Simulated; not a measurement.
# Fe2N4C2, r2SCAN: a self-consistent calculation at fixed positions

Program: an electronic-structure code (development build), plane waves with its own PAW datasets. The cell is a slab in vacuum. It was generated, and needn't be a real material.

## Input

Lengths are in Å, energies in eV and positions fractional. Keys for the starting density, mixing and convergence are left out.

```yaml
crystal:
  lattice:
    - [10.201367, 0.0, 0.0]
    - [-0.608828, 3.2636, 0.0]
    - [0.0, 0.0, 18.86460738]
  atoms:
    - { symbol: Fe, position: [0.428169, 0.396479, 0.54942078], spin: 4.0 }
    - { symbol: Fe, position: [0.965877, 0.146593, 0.49033794], spin: 4.0 }
    - { symbol: "N", position: [0.354675, 0.861436, 0.48584199] }
    - { symbol: "N", position: [0.835187, 0.616332, 0.51947805] }
    - { symbol: "N", position: [0.106636, 0.729396, 0.45057922] }
    - { symbol: "N", position: [0.592571, 0.505525, 0.47076722] }
    - { symbol: C, position: [0.2216, 0.784938, 0.47116813] }
    - { symbol: C, position: [0.723912, 0.534708, 0.49769674] }
kpoints:
  mp_grid: { grid: [2, 6, 1], shift: [0.0, 0.0, 0.0] }
magnetization:
  spin_polarized: true
scf:
  occupations: { method: fermi_dirac }
hamiltonian:
  pseudopotentials: { kind: paw }
  xc: r2scan
efield:
  axis: 3
  dipole_correction: true
basis:
  ecutwfc: 500
```

## Result

- Free energy: -11007.5627 eV per cell, -1375.9453 eV per atom (its zero depends on the PAW datasets)
- Energy extrapolated to zero smearing: -11007.5451 eV per cell
- Valence electrons: 60
- k-points at the start of the run: 8
- Spin: collinear
- Total spin moment of the cell: about 0.1 μB

Electrons near each atom are the smooth valence density's integral over a sphere (radii in Å: Fe 1.40, N 1.02, C 1.06). The spheres may overlap, only waves up to 11 Å⁻¹ are summed, and the values aren't ionic charges. The spin moments are the program's own, from other spheres that don't overlap.

| Atom | Electrons | Spin moment, μB |
|---|---|---|
| Fe 1 | 14.93 | 3.33 |
| Fe 2 | 14.92 | -3.32 |
| N 3 | 5.01 | 0.04 |
| N 4 | 5.40 | -0.02 |
| N 5 | 5.29 | -0.01 |
| N 6 | 4.79 | 0.00 |
| C 7 | 4.83 | 0.00 |
| C 8 | 4.81 | 0.01 |

Long-wave Fourier components of the smooth valence density, as the integral over the cell of the density times exp(-iG·r), in electrons:

| h k l | d, Å | Re | Im |
|---|---|---|---|
| 0 0 1 | 18.865 | -58.1 | 0.74 |
| 1 0 0 | 10.028 | 0.36 | -3.35 |
| 0 0 2 | 9.432 | 52.6 | -1.22 |
| 1 0 1 | 8.855 | -0.57 | -2.05 |
| 1 0 -1 | 8.855 | -1.14 | 7.80 |
| 1 0 2 | 6.871 | 1.73 | 7.55 |
| 1 0 -2 | 6.871 | 2.73 | -10.6 |
| 0 0 3 | 6.288 | -44.6 | 1.29 |
| 1 0 3 | 5.327 | -3.61 | -12.3 |
| 1 0 -3 | 5.327 | -4.82 | 11.6 |
| 2 0 0 | 5.014 | 14.8 | 14.2 |
| 2 0 1 | 4.846 | -19.6 | -12.2 |
| 2 0 -1 | 4.846 | -8.90 | -15.3 |
| 0 0 4 | 4.716 | 35.3 | -0.91 |

This state isn't known to be the ground state.
